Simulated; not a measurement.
# Cu2Ca2S2O2, r2SCAN +U with spin-orbit coupling: a self-consistent calculation at fixed positions

Program: an electronic-structure code (development build), plane waves with its own PAW datasets. The cell is a known structure type with other elements put in, at an estimated volume. It was generated, and needn't be a real material.

## Input

Lengths are in Å, energies in eV and positions fractional. Keys for the starting density, mixing and convergence are left out.

```yaml
crystal:
  lattice:
    - [1.873215, 3.244504, 0.0]
    - [-1.873215, 3.244504, 0.0]
    - [0.0, 0.0, 11.332457]
  atoms:
    - { symbol: Cu, position: [0.0, 0.0, 0.44016], spin: 1, spin_axis: [-0.46764, 0.87431, -0.12995] }
    - { symbol: Cu, position: [0.0, 0.0, 0.94016], spin: 1, spin_axis: [-0.46764, 0.87431, -0.12995] }
    - { symbol: Ca, position: [0.33333, 0.33334, 0.70707] }
    - { symbol: Ca, position: [0.66667, 0.66666, 0.20707] }
    - { symbol: S, position: [0.66667, 0.66666, 0.52821] }
    - { symbol: S, position: [0.33333, 0.33334, 0.02821] }
    - { symbol: O, position: [0.0, 0.0, 0.2756] }
    - { symbol: O, position: [0.0, 0.0, 0.7756] }
kpoints:
  mp_grid: { grid: [6, 6, 2], shift: [0.0, 0.0, 0.5] }
magnetization:
  noncollinear: true
  spin_orbit: true
scf:
  occupations: { method: fermi_dirac, width: 0.119 }
hamiltonian:
  pseudopotentials: { kind: paw_fr }
  xc: r2scan
  hubbard:
    projectors: all-electron-ortho-atomic
    sites: [{ species: Cu, l: d, u_eff: 1.92 }]
basis:
  ecutwfc: 500
```

## Result

- Free energy: -19856.3788 eV per cell, -2482.0474 eV per atom (its zero depends on the PAW datasets)
- Energy extrapolated to zero smearing: -19856.2423 eV per cell
- Valence electrons: 82
- k-points at the start of the run: 72
- Spin: spinor wavefunctions
- Total spin moment of the cell: about (-0.5, 1.0, -0.1) μB

Electrons near each atom are the smooth valence density's integral over a sphere (radii in Å: Cu 1.40, Ca 1.40, S 1.32, O 0.95). The spheres may overlap, only waves up to 11 Å⁻¹ are summed, and the values aren't ionic charges. The spin moments are the program's own, under a smooth weight round each atom that overlaps its neighbours', so an atom can show some of a neighbour's spin and they needn't add up to the total.

| Atom | Electrons | Spin moment (x, y, z), μB |
|---|---|---|
| Cu 1 | 18.77 | -0.12, 0.23, -0.03 |
| Cu 2 | 18.77 | -0.12, 0.23, -0.03 |
| Ca 3 | 8.55 | 0.00, 0.01, 0.00 |
| Ca 4 | 8.55 | 0.00, 0.01, 0.00 |
| S 5 | 5.35 | -0.07, 0.12, -0.02 |
| S 6 | 5.35 | -0.07, 0.12, -0.02 |
| O 7 | 5.69 | -0.06, 0.11, -0.02 |
| O 8 | 5.69 | -0.06, 0.11, -0.02 |

Eigenvalues of the Hubbard occupation matrices (spin and orbital together):

- Cu 1 3d: 0.86 0.92 0.92 0.97 0.97 0.97 0.99 0.99 0.99 0.99
- Cu 2 3d: 0.86 0.92 0.92 0.97 0.97 0.97 0.99 0.99 0.99 0.99

Long-wave Fourier components of the smooth valence density, as its integral over the cell times exp(-iG·r), in electrons:

| h k l | d, Å | Re | Im |
|---|---|---|---|
| 0 0 2 | 5.666 | 9.76 | 15.7 |
| 1 1 0 | 3.244 | 30.6 | 0.00 |
| 0 1 0 | 3.244 | 30.6 | 0.00 |
| 1 0 0 | 3.244 | 30.6 | 0.00 |
| 1 1 1 | 3.119 | -8.82 | 2.11 |
| 1 1 -1 | 3.119 | 8.82 | 2.11 |
| 0 1 1 | 3.119 | 8.82 | -2.11 |
| 0 1 -1 | 3.119 | -8.82 | -2.11 |
| 1 0 1 | 3.119 | 8.82 | -2.11 |
| 1 0 -1 | 3.119 | -8.82 | -2.11 |
| 0 0 4 | 2.833 | 17.7 | 29.5 |
| 1 1 2 | 2.816 | 14.7 | 25.5 |
| 1 1 -2 | 2.816 | 14.7 | -25.5 |
| 0 1 2 | 2.816 | 14.7 | 25.5 |

This state isn't known to be the ground state.
